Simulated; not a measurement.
# K6B2P4, PBE: a self-consistent calculation at fixed positions

Program: an electronic-structure code (development build), plane waves with its own PAW datasets. The cell is strained, with displaced atoms. It was generated, and needn't be a real material.

## Input

Lengths are in Å, energies in eV and positions fractional. Keys for the starting density, mixing and convergence are left out.

```yaml
crystal:
  lattice:
    - [4.589743, 4.39949, -0.033316]
    - [4.560296, -4.368493, -0.006251]
    - [3.190257, 0.036295, -8.294052]
  atoms:
    - { symbol: K, position: [0.150192, 0.259168, 0.522812] }
    - { symbol: K, position: [0.757925, 0.84271, 0.97646] }
    - { symbol: K, position: [0.841969, 0.751643, 0.481018] }
    - { symbol: K, position: [0.259228, 0.153623, 0.011816] }
    - { symbol: B, position: [0.722504, 0.294187, 0.740882] }
    - { symbol: B, position: [0.281933, 0.721556, 0.246815] }
    - { symbol: K, position: [0.357639, 0.659183, 0.749358] }
    - { symbol: K, position: [0.648293, 0.35544, 0.244082] }
    - { symbol: P, position: [0.597969, 0.155534, 0.643998] }
    - { symbol: P, position: [0.840767, 0.410289, 0.856202] }
    - { symbol: P, position: [0.397672, 0.844933, 0.35654] }
    - { symbol: P, position: [0.148944, 0.594074, 0.148903] }
kpoints:
  mp_grid: { grid: [3, 3, 2], shift: [0.5, 0.0, 0.0] }
magnetization:
  spin_polarized: false
scf:
  occupations: { method: fermi_dirac }
  lower_state_search: "off"
hamiltonian:
  pseudopotentials: { kind: paw }
  xc: pbe
basis:
  ecutwfc: 420
```

## Result

- Free energy: -12565.9018 eV per cell, -1047.1585 eV per atom (its zero depends on the PAW datasets)
- Energy extrapolated to zero smearing: -12565.9017 eV per cell
- Valence electrons: 80
- k-points at the start of the run: 10
- Spin: not polarised

Electrons near each atom are the smooth valence density's integral over a sphere (radii in Å: K 1.40, B 1.15, P 1.39). The spheres may overlap, only waves up to 11 Å⁻¹ are summed, and the values aren't ionic charges.

| Atom | Electrons |
|---|---|
| K 1 | 7.85 |
| K 2 | 7.85 |
| K 3 | 7.85 |
| K 4 | 7.85 |
| B 5 | 3.26 |
| B 6 | 3.29 |
| K 7 | 7.84 |
| K 8 | 7.84 |
| P 9 | 4.78 |
| P 10 | 4.77 |
| P 11 | 4.79 |
| P 12 | 4.79 |

Long-wave Fourier components of the smooth valence density, as the integral over the cell of the density times exp(-iG·r), in electrons:

| h k l | d, Å | Re | Im |
|---|---|---|---|
| 0 0 1 | 8.280 | 0.07 | 0.69 |
| 1 0 0 | 6.125 | -3.74 | 0.45 |
| 0 1 0 | 6.100 | -4.14 | 0.66 |
| 1 0 1 | 5.699 | -3.93 | -0.19 |
| 0 1 1 | 5.648 | 3.62 | 0.48 |
| 1 1 1 | 4.515 | 0.86 | -0.27 |
| 0 1 -1 | 4.403 | 0.68 | -0.53 |
| 1 0 -1 | 4.398 | -0.73 | 0.15 |
| 1 -1 0 | 4.384 | 1.41 | -0.70 |
| 1 1 0 | 4.263 | -4.62 | -0.50 |
| 0 0 2 | 4.140 | 4.90 | -0.13 |
| 1 0 2 | 3.950 | 8.98 | 0.20 |
| 0 1 2 | 3.923 | 7.40 | 0.39 |
| 1 -1 1 | 3.884 | -8.35 | -1.20 |

This state isn't known to be the ground state.
